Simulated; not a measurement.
# CrKCs2F6, r2SCAN: a self-consistent calculation at fixed positions

Program: an electronic-structure code (development build), plane waves with its own PAW datasets. The cell is a known structure type with other elements put in, at an estimated volume. It was generated, and needn't be a real material.

## Input

Lengths are in Å, energies in eV and positions fractional. Keys for the starting density, mixing and convergence are left out.

```yaml
crystal:
  lattice:
    - [0.0, 4.524307, 4.524307]
    - [4.524307, 0.0, 4.524307]
    - [4.524307, 4.524307, 0.0]
  atoms:
    - { symbol: Cr, position: [0.0, 0.0, 0.0] }
    - { symbol: K, position: [0.5, 0.5, 0.5] }
    - { symbol: Cs, position: [0.25, 0.25, 0.25] }
    - { symbol: Cs, position: [0.75, 0.75, 0.75] }
    - { symbol: F, position: [0.213, 0.213, 0.787] }
    - { symbol: F, position: [0.787, 0.787, 0.213] }
    - { symbol: F, position: [0.787, 0.213, 0.213] }
    - { symbol: F, position: [0.213, 0.787, 0.787] }
    - { symbol: F, position: [0.213, 0.787, 0.213] }
    - { symbol: F, position: [0.787, 0.213, 0.787] }
kpoints:
  mp_grid: { grid: [4, 4, 4], shift: [0.0, 0.0, 0.0] }
magnetization:
  spin_polarized: false
scf:
  occupations: { method: fermi_dirac }
  lower_state_search: "off"
hamiltonian:
  pseudopotentials: { kind: paw }
  xc: r2scan
basis:
  ecutwfc: 500
```

## Result

- Free energy: -21166.9234 eV per cell, -2116.6923 eV per atom (its zero depends on the PAW datasets)
- Energy extrapolated to zero smearing: -21166.7170 eV per cell
- Valence electrons: 83
- k-points at the start of the run: 8
- Spin: not polarised

Electrons near each atom are the smooth valence density's integral over a sphere (radii in Å: Cr 1.40, K 1.40, Cs 1.40, F 0.96). The spheres may overlap, only waves up to 11 Å⁻¹ are summed, and the values aren't ionic charges.

| Atom | Electrons |
|---|---|
| Cr 1 | 14.17 |
| K 2 | 7.88 |
| Cs 3 | 6.69 |
| Cs 4 | 6.69 |
| F 5 | 6.74 |
| F 6 | 6.74 |
| F 7 | 6.74 |
| F 8 | 6.74 |
| F 9 | 6.74 |
| F 10 | 6.74 |

Long-wave Fourier components of the smooth valence density, as its integral over the cell times exp(-iG·r), in electrons:

| h k l | d, Å | Re | Im |
|---|---|---|---|
| 0 0 1 | 5.224 | 13.8 | 0.00 |
| 0 1 0 | 5.224 | 13.8 | 0.00 |
| 1 0 0 | 5.224 | 13.8 | 0.00 |
| 1 1 1 | 5.224 | 13.8 | 0.00 |
| 0 1 1 | 4.524 | 21.4 | 0.00 |
| 1 0 1 | 4.524 | 21.4 | 0.00 |
| 1 1 0 | 4.524 | 21.4 | 0.00 |
| 1 2 1 | 3.199 | 12.6 | 0.00 |
| 2 1 1 | 3.199 | 12.6 | 0.00 |
| 0 1 -1 | 3.199 | 12.6 | 0.00 |
| 1 0 -1 | 3.199 | 12.6 | 0.00 |
| 1 1 2 | 3.199 | 12.6 | 0.00 |
| 1 -1 0 | 3.199 | 12.6 | 0.00 |
| 0 1 2 | 2.728 | 2.11 | 0.00 |

This state isn't known to be the ground state.
